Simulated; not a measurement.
# S2Yb2, a composed functional +U: a self-consistent calculation at fixed positions

Program: an electronic-structure code (development build), plane waves with its own PAW datasets. The cell is a known structure type with other elements put in, at an estimated volume. It was generated, and needn't be a real material.

## Input

Lengths are in Å, energies in eV and positions fractional. Keys for the starting density, mixing and convergence are left out.

```yaml
crystal:
  lattice:
    - [2.73003, 2.73003, 5.46006]
    - [-2.73003, 2.73003, 0.0]
    - [2.73003, 2.73003, 0.0]
  atoms:
    - { symbol: S, position: [0.0, 0.0, 0.0] }
    - { symbol: S, position: [0.5, 0.5, 0.0] }
    - { symbol: Yb, position: [0.0, 0.5, 0.5], spin: 1.0 }
    - { symbol: Yb, position: [0.5, 0.0, 0.5], spin: 1.0 }
kpoints:
  mp_grid: { grid: [4, 5, 6], shift: [0.5, 0.5, 0.0] }
magnetization:
  spin_polarized: true
scf:
  occupations: { method: fermi_dirac }
hamiltonian:
  pseudopotentials: { kind: paw }
  xc:
    exchange: { pbe: { weight: 1.0, kappa: 0.614, mu: 0.127 } }
    correlation: { pbe: { weight: 1.0, beta: 0.0533 } }
  hubbard:
    sites: [{ species: Yb, l: f, u_eff: 2.29 }]
    projectors: all-electron-ortho-atomic
basis:
  ecutwfc: 420
```

## Result

- Free energy: -29123.4272 eV per cell, -7280.8568 eV per atom (its zero depends on the PAW datasets)
- Energy extrapolated to zero smearing: -29123.3934 eV per cell
- Valence electrons: 60
- k-points at the start of the run: 36
- Spin: collinear, with every site's spin moment under 0.01 μB

Electrons near each atom are the smooth valence density's integral over a sphere (radii in Å: S 1.32, Yb 1.40). The spheres may overlap, only waves up to 11 Å⁻¹ are summed, and the values aren't ionic charges.

| Atom | Electrons |
|---|---|
| S 1 | 5.49 |
| S 2 | 5.49 |
| Yb 3 | 22.22 |
| Yb 4 | 22.22 |

Long-wave Fourier components of the smooth valence density, as its integral over the cell times exp(-iG·r), in electrons:

| h k l | d, Å | Re | Im |
|---|---|---|---|
| 0 0 1 | 3.152 | -28.2 | 0.00 |
| 1 1 0 | 3.152 | -28.2 | 0.00 |
| 1 -1 0 | 3.152 | -28.2 | 0.00 |
| 2 0 1 | 3.152 | -28.2 | 0.00 |
| 1 1 1 | 2.730 | 35.6 | 0.00 |
| 1 -1 1 | 2.730 | 35.6 | 0.00 |
| 2 0 0 | 2.730 | 35.6 | 0.00 |
| 0 2 0 | 1.930 | 24.2 | 0.00 |
| 1 1 -1 | 1.930 | 24.2 | 0.00 |
| 1 -1 -1 | 1.930 | 24.2 | 0.00 |
| 2 0 2 | 1.930 | 24.2 | 0.00 |
| 3 1 1 | 1.930 | 24.2 | 0.00 |
| 3 -1 1 | 1.930 | 24.2 | 0.00 |
| 0 2 1 | 1.646 | -18.4 | 0.00 |

This state isn't known to be the ground state.
